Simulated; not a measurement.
# FeNi, r2SCAN: a self-consistent calculation at fixed positions

Program: an electronic-structure code (development build), plane waves with its own PAW datasets. The cell matches entry 9010017 of the Crystallography Open Database, at 1.009 times its volume per atom.

## Input

Lengths are in Å, energies in eV and positions fractional. Keys for the starting density, mixing and convergence are left out.

```yaml
crystal:
  lattice:
    - [2.54075, 0.0, 0.0]
    - [0.0, 2.54075, 0.0]
    - [0.0, 0.0, 3.59296]
  atoms:
    - { symbol: Fe, position: [0.0, 0.0, 0.0] }
    - { symbol: Ni, position: [0.5, 0.5, 0.5] }
kpoints:
  mp_grid: { grid: [7, 7, 5], shift: [0.0, 0.0, 0.0] }
magnetization:
  spin_polarized: false
scf:
  occupations: { method: fermi_dirac }
  lower_state_search: "off"
hamiltonian:
  pseudopotentials: { kind: paw }
  xc: r2scan
basis:
  ecutwfc: 500
```

## Result

- Free energy: -10329.9347 eV per cell, -5164.9674 eV per atom (its zero depends on the PAW datasets)
- Energy extrapolated to zero smearing: -10329.8628 eV per cell
- Valence electrons: 34
- k-points at the start of the run: 30
- Spin: not polarised

Electrons near each atom are the smooth valence density's integral over a sphere (radii in Å: Fe 1.40, Ni 1.38). The spheres may overlap, only waves up to 11 Å⁻¹ are summed, and the values aren't ionic charges.

| Atom | Electrons |
|---|---|
| Fe 1 | 15.86 |
| Ni 2 | 17.85 |

Long-wave Fourier components of the smooth valence density, as its integral over the cell times exp(-iG·r), in electrons:

| h k l | d, Å | Re | Im |
|---|---|---|---|
| 0 0 1 | 3.593 | -2.16 | 0.00 |
| 0 1 0 | 2.541 | -2.18 | 0.00 |
| 1 0 0 | 2.541 | -2.18 | 0.00 |
| 0 1 1 | 2.075 | 19.4 | 0.00 |
| 0 1 -1 | 2.075 | 19.4 | 0.00 |
| 1 0 1 | 2.075 | 19.4 | 0.00 |
| 1 0 -1 | 2.075 | 19.4 | 0.00 |
| 1 1 0 | 1.797 | 17.0 | 0.00 |
| 1 -1 0 | 1.797 | 17.0 | 0.00 |
| 0 0 2 | 1.796 | 17.0 | 0.00 |
| 1 1 1 | 1.607 | -1.96 | 0.00 |
| 1 1 -1 | 1.607 | -1.96 | 0.00 |
| 1 -1 1 | 1.607 | -1.96 | 0.00 |
| 1 -1 -1 | 1.607 | -1.96 | 0.00 |

This state isn't known to be the ground state.
